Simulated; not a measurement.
# Cd2Ni6N2, a composed functional: a self-consistent calculation at fixed positions

Program: an electronic-structure code (development build), plane waves with its own PAW datasets. The cell is a crystal's, with a point defect. It was generated, and needn't be a real material.

## Input

Lengths are in Å, energies in eV and positions fractional. Keys for the starting density, mixing and convergence are left out.

```yaml
crystal:
  lattice:
    - [3.823659, -0.002389, -3.827843]
    - [0.00122, 3.825846, 0.00361]
    - [3.81843, 0.00483, 3.822615]
  atoms:
    - { symbol: Cd, position: [0.971405, 0.967936, 0.987472] }
    - { symbol: Ni, position: [0.498378, 0.985692, 0.488646] }
    - { symbol: Cd, position: [0.245787, 0.507903, 0.752155] }
    - { symbol: Ni, position: [0.727554, 0.499996, 0.275021] }
    - { symbol: Ni, position: [0.004832, 0.95232, 0.49382] }
    - { symbol: Ni, position: [0.499375, 0.983587, 0.989964] }
    - { symbol: Ni, position: [0.239005, 0.497977, 0.238821] }
    - { symbol: Ni, position: [0.761727, 0.506898, 0.732056] }
    - { symbol: "N", position: [0.009281, 0.464083, 0.502475] }
    - { symbol: "N", position: [0.489219, 0.491042, 0.005886] }
kpoints:
  mp_grid: { grid: [4, 5, 4], shift: [0.5, 0.5, 0.5] }
magnetization:
  spin_polarized: false
scf:
  occupations: { method: fermi_dirac }
  lower_state_search: "off"
hamiltonian:
  pseudopotentials: { kind: paw }
  xc:
    exchange: { pbe: { weight: 1.0, kappa: 1.267, mu: 0.2038 } }
    correlation: lda
basis:
  ecutwfc: 420
```

## Result

- Free energy: -52581.3011 eV per cell, -5258.1301 eV per atom (its zero depends on the PAW datasets)
- Energy extrapolated to zero smearing: -52581.1637 eV per cell
- Valence electrons: 158
- k-points at the start of the run: 40
- Spin: not polarised

Electrons near each atom are the smooth valence density's integral over a sphere (radii in Å: Cd 1.40, Ni 1.38, N 1.02). The spheres may overlap, only waves up to 11 Å⁻¹ are summed, and the values aren't ionic charges.

| Atom | Electrons |
|---|---|
| Cd 1 | 19.08 |
| Ni 2 | 17.59 |
| Cd 3 | 19.82 |
| Ni 4 | 18.05 |
| Ni 5 | 18.25 |
| Ni 6 | 18.19 |
| Ni 7 | 18.29 |
| Ni 8 | 18.19 |
| N 9 | 5.29 |
| N 10 | 5.20 |

Long-wave Fourier components of the smooth valence density, as its integral over the cell times exp(-iG·r), in electrons:

| h k l | d, Å | Re | Im |
|---|---|---|---|
| 1 0 0 | 5.410 | 1.21 | 0.68 |
| 0 0 1 | 5.403 | -2.06 | 1.64 |
| 0 1 0 | 3.826 | -8.63 | 10.6 |
| 1 0 -1 | 3.825 | -7.26 | -5.53 |
| 1 0 1 | 3.821 | -7.35 | 1.49 |
| 1 -1 0 | 3.125 | -0.92 | -1.34 |
| 0 1 1 | 3.125 | 1.15 | -0.12 |
| 1 1 0 | 3.123 | -1.93 | 5.91 |
| 0 1 -1 | 3.120 | 4.19 | -1.20 |
| 1 -1 -1 | 2.708 | 5.41 | 9.86 |
| 2 0 0 | 2.705 | 6.03 | -0.13 |
| 1 1 1 | 2.704 | 5.23 | 4.96 |
| 1 -1 1 | 2.703 | 6.38 | 5.90 |
| 1 1 -1 | 2.703 | 4.64 | 8.16 |

This state isn't known to be the ground state.
